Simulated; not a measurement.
# Sr4Pd4Al2, PBEsol: a self-consistent calculation at fixed positions

Program: an electronic-structure code (development build), plane waves with its own PAW datasets. The cell is strained, with displaced atoms. It was generated, and needn't be a real material.

## Input

Lengths are in Å, energies in eV and positions fractional. Keys for the starting density, mixing and convergence are left out.

```yaml
crystal:
  lattice:
    - [-5.475239, -0.094926, 3.184918]
    - [5.238663, 0.145243, 2.77725]
    - [0.061385, 7.898113, 3.045949]
  atoms:
    - { symbol: Sr, position: [0.293431, 0.613431, 0.094521] }
    - { symbol: Sr, position: [0.690596, 0.383447, 0.878599] }
    - { symbol: Sr, position: [0.364163, 0.531488, 0.596965] }
    - { symbol: Sr, position: [0.099376, 0.95762, 0.392572] }
    - { symbol: Pd, position: [0.709674, 0.048906, 0.207132] }
    - { symbol: Pd, position: [0.276843, 0.969249, 0.755151] }
    - { symbol: Pd, position: [0.81378, 0.963006, 0.729046] }
    - { symbol: Pd, position: [0.771783, 0.567538, 0.263353] }
    - { symbol: Al, position: [0.039771, 0.048399, 0.045215] }
    - { symbol: Al, position: [0.758138, 0.251786, 0.48623] }
kpoints:
  mp_grid: { grid: [4, 4, 3], shift: [0.5, 0.5, 0.0] }
magnetization:
  spin_polarized: false
scf:
  occupations: { method: fermi_dirac }
  lower_state_search: "off"
hamiltonian:
  pseudopotentials: { kind: paw }
  xc: pbesol
basis:
  ecutwfc: 420
```

## Result

- Free energy: -42649.0679 eV per cell, -4264.9068 eV per atom (its zero depends on the PAW datasets)
- Energy extrapolated to zero smearing: -42648.9765 eV per cell
- Valence electrons: 118
- k-points at the start of the run: 24
- Spin: not polarised

Electrons near each atom are the smooth valence density's integral over a sphere (radii in Å: Sr 1.40, Pd 1.40, Al 1.40). The spheres may overlap, only waves up to 11 Å⁻¹ are summed, and the values aren't ionic charges.

| Atom | Electrons |
|---|---|
| Sr 1 | 8.08 |
| Sr 2 | 8.08 |
| Sr 3 | 8.06 |
| Sr 4 | 8.13 |
| Pd 5 | 17.32 |
| Pd 6 | 17.19 |
| Pd 7 | 17.22 |
| Pd 8 | 17.39 |
| Al 9 | 2.23 |
| Al 10 | 2.12 |

Long-wave Fourier components of the smooth valence density, as its integral over the cell times exp(-iG·r), in electrons:

| h k l | d, Å | Re | Im |
|---|---|---|---|
| 0 0 1 | 7.866 | 0.91 | 0.33 |
| 1 -1 0 | 5.340 | 2.46 | -3.18 |
| 1 0 0 | 5.098 | 0.00 | 20.6 |
| 1 0 1 | 5.080 | 17.9 | 2.37 |
| 0 1 1 | 4.847 | -1.42 | 17.0 |
| 0 1 0 | 4.741 | 21.1 | 9.04 |
| 1 -1 -1 | 4.516 | -12.1 | -3.46 |
| 1 -1 1 | 4.326 | -9.79 | 8.01 |
| 0 0 2 | 3.933 | -44.9 | -7.38 |
| 1 0 -1 | 3.766 | -24.9 | 6.20 |
| 1 0 2 | 3.744 | -4.94 | -19.0 |
| 0 1 2 | 3.702 | -22.1 | -8.25 |
| 0 1 -1 | 3.564 | -3.05 | -21.3 |
| 1 -1 -2 | 3.239 | -27.6 | 4.63 |

This state isn't known to be the ground state.
